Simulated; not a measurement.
# Ru4Ge4Lu4, PBE: a self-consistent calculation at fixed positions

Program: an electronic-structure code (development build), plane waves with its own PAW datasets. The cell matches entry 1521568 of the Crystallography Open Database, at 1.027 times its volume per atom.

## Input

Lengths are in Å, energies in eV and positions fractional. Keys for the starting density, mixing and convergence are left out.

```yaml
crystal:
  lattice:
    - [6.932008, 0.0, 0.0]
    - [0.0, 4.296816, 0.0]
    - [0.0, 0.0, 7.369861]
  atoms:
    - { symbol: Ru, position: [0.158, 0.25, 0.562] }
    - { symbol: Ru, position: [0.342, 0.75, 0.062] }
    - { symbol: Ru, position: [0.658, 0.25, 0.938] }
    - { symbol: Ru, position: [0.842, 0.75, 0.438] }
    - { symbol: Ge, position: [0.794, 0.25, 0.612] }
    - { symbol: Ge, position: [0.706, 0.75, 0.112] }
    - { symbol: Ge, position: [0.294, 0.25, 0.888] }
    - { symbol: Ge, position: [0.206, 0.75, 0.388] }
    - { symbol: Lu, position: [0.495, 0.25, 0.309] }
    - { symbol: Lu, position: [0.005, 0.75, 0.809] }
    - { symbol: Lu, position: [0.995, 0.25, 0.191] }
    - { symbol: Lu, position: [0.505, 0.75, 0.691] }
kpoints:
  mp_grid: { grid: [3, 4, 3], shift: [0.5, 0.0, 0.5] }
magnetization:
  spin_polarized: false
scf:
  occupations: { method: fermi_dirac }
  lower_state_search: "off"
hamiltonian:
  pseudopotentials: { kind: paw }
  xc: pbe
basis:
  ecutwfc: 420
```

## Result

- Free energy: -99632.7610 eV per cell, -8302.7301 eV per atom (its zero depends on the PAW datasets)
- Energy extrapolated to zero smearing: -99632.6295 eV per cell
- Valence electrons: 220
- k-points at the start of the run: 12
- Spin: not polarised

Electrons near each atom are the smooth valence density's integral over a sphere (radii in Å: Ru 1.40, Ge 1.40, Lu 1.40). The spheres may overlap, only waves up to 11 Å⁻¹ are summed, and the values aren't ionic charges.

| Atom | Electrons |
|---|---|
| Ru 1 | 15.31 |
| Ru 2 | 15.31 |
| Ru 3 | 15.31 |
| Ru 4 | 15.31 |
| Ge 5 | 13.31 |
| Ge 6 | 13.31 |
| Ge 7 | 13.31 |
| Ge 8 | 13.31 |
| Lu 9 | 22.94 |
| Lu 10 | 22.94 |
| Lu 11 | 22.94 |
| Lu 12 | 22.94 |

Long-wave Fourier components of the smooth valence density, as its integral over the cell times exp(-iG·r), in electrons:

| h k l | d, Å | Re | Im |
|---|---|---|---|
| 1 0 1 | 5.049 | -5.91 | 0.00 |
| 1 0 -1 | 5.049 | -5.91 | 0.00 |
| 0 1 1 | 3.712 | -26.1 | 0.00 |
| 0 1 -1 | 3.712 | 26.1 | 0.00 |
| 0 0 2 | 3.685 | -17.0 | 0.00 |
| 2 0 0 | 3.466 | 20.8 | 0.00 |
| 1 1 1 | 3.272 | 3.48 | 0.00 |
| 1 1 -1 | 3.272 | 3.48 | 0.00 |
| 1 -1 1 | 3.272 | -3.48 | 0.00 |
| 1 -1 -1 | 3.272 | -3.48 | 0.00 |
| 1 0 2 | 3.254 | 15.5 | 0.00 |
| 1 0 -2 | 3.254 | -15.5 | 0.00 |
| 2 0 1 | 3.136 | 4.61 | 0.00 |
| 2 0 -1 | 3.136 | -4.61 | 0.00 |

This state isn't known to be the ground state.
